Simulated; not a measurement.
# Pb3Nd, PBE +U with spin-orbit coupling: a self-consistent calculation at fixed positions

Program: an electronic-structure code (development build), plane waves with its own PAW datasets. The cell is a crystal's, with a point defect. It was generated, and needn't be a real material.

## Input

Lengths are in Å, energies in eV and positions fractional. Keys for the starting density, mixing and convergence are left out.

```yaml
crystal:
  lattice:
    - [4.776917, 0.041585, -0.029879]
    - [0.041585, 5.121587, 0.014079]
    - [-0.029879, 0.014079, 5.117496]
  atoms:
    - { symbol: Pb, position: [0.052086, 0.487994, 0.524009] }
    - { symbol: Pb, position: [0.5194, 0.01294, 0.481956] }
    - { symbol: Nd, position: [0.480961, 0.497511, 0.011067], spin: 3, spin_axis: [0.99994, 0.0087, -0.00625] }
    - { symbol: Pb, position: [0.003996, 0.012778, 0.985804] }
kpoints:
  mp_grid: { grid: [4, 4, 4], shift: [0.5, 0.5, 0.5] }
magnetization:
  noncollinear: true
  spin_orbit: true
scf:
  occupations: { method: fermi_dirac }
hamiltonian:
  pseudopotentials: { kind: paw_fr }
  xc: pbe
  hubbard:
    projectors: all-electron-ortho-atomic
    sites: [{ species: Nd, l: f, u_eff: 3.01 }]
basis:
  ecutwfc: 420
```

## Result

- Free energy: -43174.5156 eV per cell, -10793.6289 eV per atom (its zero depends on the PAW datasets)
- Energy extrapolated to zero smearing: -43174.4485 eV per cell
- Valence electrons: 56
- k-points at the start of the run: 64
- Spin: spinor wavefunctions
- Total spin moment of the cell: about (1.5, 1.0, 3.0) μB

Electrons near each atom are the smooth valence density's integral over a sphere (radii in Å: Pb 1.40, Nd 1.40). The spheres may overlap, only waves up to 11 Å⁻¹ are summed, and the values aren't ionic charges. The spin moments are the program's own, under a smooth weight round each atom that overlaps its neighbours', so an atom can show some of a neighbour's spin and they needn't add up to the total.

| Atom | Electrons | Spin moment (x, y, z), μB |
|---|---|---|
| Pb 1 | 12.08 | 0.00, 0.00, 0.01 |
| Pb 2 | 12.04 | 0.00, 0.00, 0.00 |
| Nd 3 | 11.51 | 1.36, 0.86, 2.63 |
| Pb 4 | 12.06 | 0.00, 0.00, 0.00 |

Eigenvalues of the Hubbard occupation matrices (spin and orbital together):

- Nd 3 4f: 0.00 0.00 0.00 0.00 0.00 0.00 0.00 0.01 0.01 0.01 0.43 0.99 0.99 1.00

Long-wave Fourier components of the smooth valence density, as the integral over the cell of the density times exp(-iG·r), in electrons:

| h k l | d, Å | Re | Im |
|---|---|---|---|
| 0 1 0 | 5.121 | 0.61 | -2.77 |
| 0 0 1 | 5.117 | -0.53 | 0.67 |
| 1 0 0 | 4.776 | 0.32 | -3.60 |
| 0 1 1 | 3.630 | 0.91 | -0.47 |
| 0 1 -1 | 3.610 | 0.78 | 1.52 |
| 1 1 0 | 3.523 | -0.60 | 4.11 |
| 1 0 -1 | 3.513 | 0.90 | -2.98 |
| 1 0 1 | 3.471 | 1.91 | 4.02 |
| 1 -1 0 | 3.464 | -0.32 | 5.00 |
| 1 1 -1 | 2.909 | 27.4 | -3.08 |
| 1 1 1 | 2.895 | 27.2 | -3.16 |
| 1 -1 -1 | 2.885 | 27.3 | -2.04 |
| 1 -1 1 | 2.852 | 26.2 | -1.97 |
| 0 2 0 | 2.561 | 23.7 | -0.87 |

This state isn't known to be the ground state. An open f shell has many self-consistent states, and a run often ends in a higher one.
